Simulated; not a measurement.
# Te2LuK, a composed functional: a self-consistent calculation at fixed positions

Program: an electronic-structure code (development build), plane waves with its own PAW datasets. The cell is a known structure type with other elements put in, at an estimated volume, with no exact symmetry. It was generated, and needn't be a real material.

## Input

Lengths are in Å, energies in eV and positions fractional. Keys for the starting density, mixing and convergence are left out.

```yaml
crystal:
  lattice:
    - [4.14824181, -0.00950702, 0.05149073]
    - [-2.08235488, 3.61609554, -0.06236045]
    - [0.10363891, -2.48814958, 8.01009052]
  atoms:
    - { symbol: Te, position: [0.231794, 0.462565, 0.697282] }
    - { symbol: Te, position: [0.753167, 0.531107, 0.300476] }
    - { symbol: Lu, position: [0.514297, 0.009053, 0.49967] }
    - { symbol: K, position: [0.011622, 0.992513, 0.997286] }
kpoints:
  mp_grid: { grid: [5, 5, 3], shift: [0.0, 0.5, 0.5] }
magnetization:
  spin_polarized: false
scf:
  occupations: { method: fermi_dirac }
  lower_state_search: "off"
hamiltonian:
  pseudopotentials: { kind: paw }
  xc:
    exchange: { pbe: { weight: 1.0, kappa: 0.526, mu: 0.2234 } }
    correlation: lyp
basis:
  ecutwfc: 420
```

## Result

- Free energy: -30195.7198 eV per cell, -7548.9300 eV per atom (its zero depends on the PAW datasets)
- Energy extrapolated to zero smearing: -30195.7197 eV per cell
- Valence electrons: 66
- k-points at the start of the run: 38
- Spin: not polarised

Electrons near each atom are the smooth valence density's integral over a sphere (radii in Å: Te 1.40, Lu 1.40, K 1.40). The spheres may overlap, only waves up to 11 Å⁻¹ are summed, and the values aren't ionic charges.

| Atom | Electrons |
|---|---|
| Te 1 | 14.38 |
| Te 2 | 14.38 |
| Lu 3 | 23.02 |
| K 4 | 7.87 |

Long-wave Fourier components of the smooth valence density, as its integral over the cell times exp(-iG·r), in electrons:

| h k l | d, Å | Re | Im |
|---|---|---|---|
| 0 0 1 | 7.983 | -24.7 | 0.02 |
| 0 0 2 | 3.991 | 7.23 | 0.03 |
| 0 1 -1 | 3.581 | -10.6 | 1.32 |
| 1 0 0 | 3.556 | -11.5 | 1.34 |
| 1 -1 0 | 3.546 | -9.80 | 0.02 |
| 1 -1 1 | 3.481 | 3.20 | -1.89 |
| 0 1 0 | 3.438 | 3.41 | -1.20 |
| 1 0 -1 | 3.428 | 3.57 | -3.03 |
| 0 1 -2 | 3.120 | 40.6 | -0.90 |
| 1 0 1 | 3.094 | 40.6 | -0.84 |
| 1 -1 -1 | 3.045 | 39.4 | -0.95 |
| 1 -1 2 | 2.924 | -3.15 | 0.44 |
| 1 0 -2 | 2.857 | -1.90 | 1.39 |
| 0 1 1 | 2.856 | -2.57 | 1.48 |

This state isn't known to be the ground state.
